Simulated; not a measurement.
# TiCrS2, PBE: a self-consistent calculation at fixed positions

Program: an electronic-structure code (development build), plane waves with its own PAW datasets. The cell is a known structure type with other elements put in, at an estimated volume. It was generated, and needn't be a real material.

## Input

Lengths are in Å, energies in eV and positions fractional. Keys for the starting density, mixing and convergence are left out.

```yaml
crystal:
  lattice:
    - [1.72883308, 2.99442367, 0.0]
    - [-1.72883308, 2.99442367, 0.0]
    - [0.0, -1.99628212, 6.17828787]
  atoms:
    - { symbol: Ti, position: [0.1475, 0.1475, 0.4425], spin: 1, spin_axis: [1.0, 0.0, 0.0] }
    - { symbol: Cr, position: [0.0, 0.0, 0.0], spin: 3, spin_axis: [1.0, 0.0, 0.0] }
    - { symbol: S, position: [0.2661, 0.2661, 0.7983] }
    - { symbol: S, position: [0.7417, 0.7417, 0.2251] }
kpoints:
  mp_grid: { grid: [6, 6, 3], shift: [0.0, 0.0, 0.5] }
magnetization:
  noncollinear: true
  spin_orbit: false
  spin_spiral: { q: [0.0, 0.0, 0.0] }
scf:
  occupations: { method: methfessel_paxton, width: 0.0115 }
hamiltonian:
  pseudopotentials: { kind: paw }
  xc: pbe
basis:
  ecutwfc: 420
```

## Result

- Free energy: -7684.2744 eV per cell, -1921.0686 eV per atom (its zero depends on the PAW datasets)
- Energy extrapolated to zero smearing: -7684.2744 eV per cell
- Valence electrons: 38
- k-points at the start of the run: 34
- Spin: spinor wavefunctions

Electrons near each atom are the smooth valence density's integral over a sphere (radii in Å: Ti 1.40, Cr 1.40, S 1.32). The spheres may overlap, only waves up to 11 Å⁻¹ are summed, and the values aren't ionic charges. The spin moments are the program's own, under a smooth weight round each atom that overlaps its neighbours', so an atom can show some of a neighbour's spin and they needn't add up to the total. Each is in the spiral's frame at its atom.

| Atom | Electrons | Spin moment (x, y, z), μB |
|---|---|---|
| Ti 1 | 11.21 | -0.14, 0.00, 0.00 |
| Cr 2 | 13.63 | 2.32, 0.00, 0.00 |
| S 3 | 5.65 | 0.04, 0.00, 0.00 |
| S 4 | 5.69 | 0.04, 0.00, 0.00 |

Long-wave Fourier components of the smooth valence density, as its integral over the cell times exp(-iG·r), in electrons:

| h k l | d, Å | Re | Im |
|---|---|---|---|
| 0 0 1 | 6.178 | 5.00 | -3.83 |
| 0 0 2 | 3.089 | 10.2 | 5.71 |
| 0 1 0 | 2.956 | 13.2 | -5.80 |
| 1 0 0 | 2.956 | 13.2 | -5.80 |
| 1 1 -1 | 2.956 | 13.2 | 5.81 |
| 0 1 -1 | 2.849 | 2.44 | 6.52 |
| 1 0 -1 | 2.849 | 2.44 | 6.52 |
| 1 1 0 | 2.849 | 2.45 | -6.52 |
| 0 1 1 | 2.515 | 6.44 | 2.99 |
| 1 0 1 | 2.515 | 6.44 | 2.99 |
| 1 1 -2 | 2.515 | 6.44 | -2.99 |
| 0 1 -2 | 2.329 | 6.17 | -5.86 |
| 1 0 -2 | 2.329 | 6.17 | -5.86 |
| 1 1 1 | 2.329 | 6.17 | 5.85 |

This state isn't known to be the ground state.
